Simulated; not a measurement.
# Fe2Mn2Ge2, PBE: a self-consistent calculation at fixed positions

Program: an electronic-structure code (development build), plane waves with its own PAW datasets. The cell is disordered. It was generated, and needn't be a real material.

## Input

Lengths are in Å, energies in eV and positions fractional. Keys for the starting density, mixing and convergence are left out.

```yaml
crystal:
  lattice:
    - [4.858865, 0.25486, -0.146602]
    - [0.807624, 4.689262, 0.100871]
    - [-0.501506, -0.120076, 4.661489]
  atoms:
    - { symbol: Fe, position: [0.385126, 0.304944, 0.582208] }
    - { symbol: Fe, position: [0.20646, 0.51335, 0.055609] }
    - { symbol: Mn, position: [0.743095, 0.478777, 0.276302] }
    - { symbol: Mn, position: [0.720669, 0.79757, 0.763395] }
    - { symbol: Ge, position: [0.951955, 0.935541, 0.334684] }
    - { symbol: Ge, position: [0.39416, 0.973617, 0.148918] }
kpoints:
  mp_grid: { grid: [4, 4, 4], shift: [0.5, 0.0, 0.5] }
magnetization:
  spin_polarized: false
scf:
  occupations: { method: fermi_dirac }
  lower_state_search: "off"
hamiltonian:
  pseudopotentials: { kind: paw }
  xc: pbe
basis:
  ecutwfc: 420
```

## Result

- Free energy: -25342.6815 eV per cell, -4223.7803 eV per atom (its zero depends on the PAW datasets)
- Energy extrapolated to zero smearing: -25342.4521 eV per cell
- Valence electrons: 90
- k-points at the start of the run: 32
- Spin: not polarised

Electrons near each atom are the smooth valence density's integral over a sphere (radii in Å: Fe 1.40, Mn 1.40, Ge 1.40). The spheres may overlap, only waves up to 11 Å⁻¹ are summed, and the values aren't ionic charges.

| Atom | Electrons |
|---|---|
| Fe 1 | 15.32 |
| Fe 2 | 15.61 |
| Mn 3 | 14.38 |
| Mn 4 | 14.21 |
| Ge 5 | 13.01 |
| Ge 6 | 13.08 |

Long-wave Fourier components of the smooth valence density, as its integral over the cell times exp(-iG·r), in electrons:

| h k l | d, Å | Re | Im |
|---|---|---|---|
| 1 0 0 | 4.704 | -7.50 | -0.89 |
| 0 0 1 | 4.645 | 0.95 | -17.3 |
| 0 1 0 | 4.642 | -4.92 | 5.18 |
| 1 1 0 | 3.740 | -15.7 | 13.2 |
| 1 0 -1 | 3.557 | 3.73 | -1.20 |
| 0 1 1 | 3.297 | -5.60 | 10.9 |
| 0 1 -1 | 3.270 | -3.32 | 10.8 |
| 1 0 1 | 3.100 | -1.27 | -18.5 |
| 1 1 -1 | 3.070 | 5.90 | 10.2 |
| 1 -1 0 | 2.992 | 15.3 | -5.94 |
| 1 1 1 | 2.778 | -19.1 | -17.9 |
| 1 -1 -1 | 2.628 | -7.70 | -0.03 |
| 1 -1 1 | 2.416 | -29.9 | 25.4 |
| 2 0 0 | 2.352 | -14.9 | 13.4 |

This state isn't known to be the ground state.
